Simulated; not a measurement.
# Al4C3, revPBE0: a self-consistent calculation at fixed positions

Program: an electronic-structure code (development build), plane waves with its own PAW datasets. The cell matches entry 2310414 of the Crystallography Open Database, at 0.989 times its volume per atom.

## Input

Lengths are in Å, energies in eV and positions fractional. Keys for the starting density, mixing and convergence are left out.

```yaml
crystal:
  lattice:
    - [0.0, -1.691327, 2.853887]
    - [0.648327, -1.562124, -2.853887]
    - [8.487367, 0.0, 0.0]
  atoms:
    - { symbol: Al, position: [0.295, 0.59, 0.115] }
    - { symbol: C, position: [0.219, 0.438, 0.343] }
    - { symbol: Al, position: [0.871, 0.742, 0.387] }
    - { symbol: Al, position: [0.704, 0.408, 0.888] }
    - { symbol: C, position: [0.783, 0.566, 0.651] }
    - { symbol: C, position: [0.0, 0.0, 0.0] }
    - { symbol: Al, position: [0.131, 0.262, 0.607] }
kpoints:
  mp_grid: { grid: [4, 4, 1], shift: [0, 0, 0] }
magnetization:
  spin_polarized: false
scf:
  occupations: { method: fermi_dirac }
hamiltonian:
  pseudopotentials: { kind: paw }
  xc: revpbe0
basis:
  ecutwfc: 420
```

## Result

The hybrid ran on the mesh above. Its free energy and density were then corrected to a 6×6×2 mesh, by adding the change that a revPBE run showed between the two meshes.

- Free energy: -2914.5996 eV per cell, -416.3714 eV per atom (its zero depends on the PAW datasets)
- Valence electrons: 24
- k-points at the start of the run: 7
- Spin: not polarised

Electrons near each atom are the smooth valence density's integral over a sphere (radii in Å: Al 1.40, C 1.06). The spheres may overlap, only waves up to 11 Å⁻¹ are summed, and the values aren't ionic charges.

| Atom | Electrons |
|---|---|
| Al 1 | 2.82 |
| C 2 | 4.19 |
| Al 3 | 3.12 |
| Al 4 | 2.72 |
| C 5 | 4.15 |
| C 6 | 3.95 |
| Al 7 | 3.12 |

Long-wave Fourier components of the smooth valence density, as its integral over the cell times exp(-iG·r), in electrons:

| h k l | d, Å | Re | Im |
|---|---|---|---|
| 0 0 1 | 8.268 | -0.72 | -0.18 |
| 0 0 2 | 4.134 | 1.53 | -0.09 |
| 0 1 1 | 2.854 | 3.72 | 0.03 |
| 1 0 0 | 2.854 | 3.72 | -0.03 |
| 1 -1 0 | 2.854 | 3.72 | 0.03 |
| 1 0 1 | 2.799 | -2.72 | -0.05 |
| 1 -1 -1 | 2.799 | -2.72 | 0.05 |
| 0 1 0 | 2.799 | -2.72 | 0.05 |
| 0 0 3 | 2.756 | 6.96 | 0.31 |
| 1 0 -1 | 2.607 | 4.89 | -0.06 |
| 1 -1 1 | 2.607 | 4.89 | 0.06 |
| 0 1 2 | 2.607 | 4.89 | 0.06 |
| 1 0 2 | 2.486 | 4.89 | 0.12 |
| 1 -1 -2 | 2.486 | 4.89 | -0.12 |

This state isn't known to be the ground state.
